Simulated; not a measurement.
# Rb4Cu2Cl8, a composed functional: a self-consistent calculation at fixed positions

Program: an electronic-structure code (development build), plane waves with its own PAW datasets. The cell is a slab in vacuum. It was generated, and needn't be a real material.

## Input

Lengths are in Å, energies in eV and positions fractional. Keys for the starting density, mixing and convergence are left out.

```yaml
crystal:
  lattice:
    - [7.168912, 0.0, 0.0]
    - [0.363992, 9.188758, 0.0]
    - [0.0, 0.0, 22.68980344]
  atoms:
    - { symbol: Rb, position: [0.997823, 0.413989, 0.48024097] }
    - { symbol: Rb, position: [0.499066, 0.794191, 0.41419121] }
    - { symbol: Rb, position: [0.995606, 0.968651, 0.56082908] }
    - { symbol: Rb, position: [0.491691, 0.579731, 0.62538239] }
    - { symbol: Cu, position: [0.999077, 0.025635, 0.37461761] }
    - { symbol: Cu, position: [0.493164, 0.186929, 0.51990934] }
    - { symbol: Cl, position: [0.785347, 0.096671, 0.43787911] }
    - { symbol: Cl, position: [0.269351, 0.109975, 0.4558631] }
    - { symbol: Cl, position: [0.228823, 0.270949, 0.59621152] }
    - { symbol: Cl, position: [0.709707, 0.258109, 0.57956764] }
    - { symbol: Cl, position: [0.004372, 0.761636, 0.41816686] }
    - { symbol: Cl, position: [0.478844, 0.452456, 0.47515098] }
    - { symbol: Cl, position: [0.002148, 0.608404, 0.61416895] }
    - { symbol: Cl, position: [0.49426, 0.939887, 0.56135184] }
kpoints:
  mp_grid: { grid: [3, 2, 1], shift: [0.0, 0.5, 0.0] }
magnetization:
  spin_polarized: false
scf:
  occupations: { method: fermi_dirac }
  lower_state_search: "off"
hamiltonian:
  pseudopotentials: { kind: paw }
  xc: { exchange: r2scan, correlation: pbesol }
efield:
  axis: 3
  dipole_correction: true
basis:
  ecutwfc: 500
```

## Result

- Free energy: -35121.1414 eV per cell, -2508.6530 eV per atom (its zero depends on the PAW datasets)
- Energy extrapolated to zero smearing: -35121.0097 eV per cell
- Valence electrons: 130
- k-points at the start of the run: 3
- Spin: not polarised

Electrons near each atom are the smooth valence density's integral over a sphere (radii in Å: Rb 1.40, Cu 1.40, Cl 1.28). The spheres may overlap, only waves up to 11 Å⁻¹ are summed, and the values aren't ionic charges.

| Atom | Electrons |
|---|---|
| Rb 1 | 7.46 |
| Rb 2 | 7.45 |
| Rb 3 | 7.46 |
| Rb 4 | 7.44 |
| Cu 5 | 18.13 |
| Cu 6 | 18.30 |
| Cl 7 | 6.27 |
| Cl 8 | 6.23 |
| Cl 9 | 6.14 |
| Cl 10 | 6.24 |
| Cl 11 | 6.19 |
| Cl 12 | 6.19 |
| Cl 13 | 6.15 |
| Cl 14 | 6.19 |

Long-wave Fourier components of the smooth valence density, as its integral over the cell times exp(-iG·r), in electrons:

| h k l | d, Å | Re | Im |
|---|---|---|---|
| 0 0 1 | 22.690 | -112 | -1.55 |
| 0 0 2 | 11.345 | 68.3 | 1.91 |
| 0 1 0 | 9.189 | 25.6 | -20.7 |
| 0 1 1 | 8.517 | -18.0 | 3.09 |
| 0 1 -1 | 8.517 | -25.5 | 39.9 |
| 0 0 3 | 7.563 | -19.1 | -0.33 |
| 1 0 0 | 7.163 | 0.28 | -2.40 |
| 0 1 2 | 7.140 | 4.27 | 1.19 |
| 0 1 -2 | 7.140 | 19.8 | -47.2 |
| 1 0 1 | 6.831 | 5.75 | -13.1 |
| 1 0 -1 | 6.831 | 2.52 | 17.3 |
| 1 0 2 | 6.057 | -16.8 | 20.6 |
| 1 0 -2 | 6.057 | -12.5 | -23.5 |
| 0 1 3 | 5.840 | 10.9 | 10.6 |

This state isn't known to be the ground state.
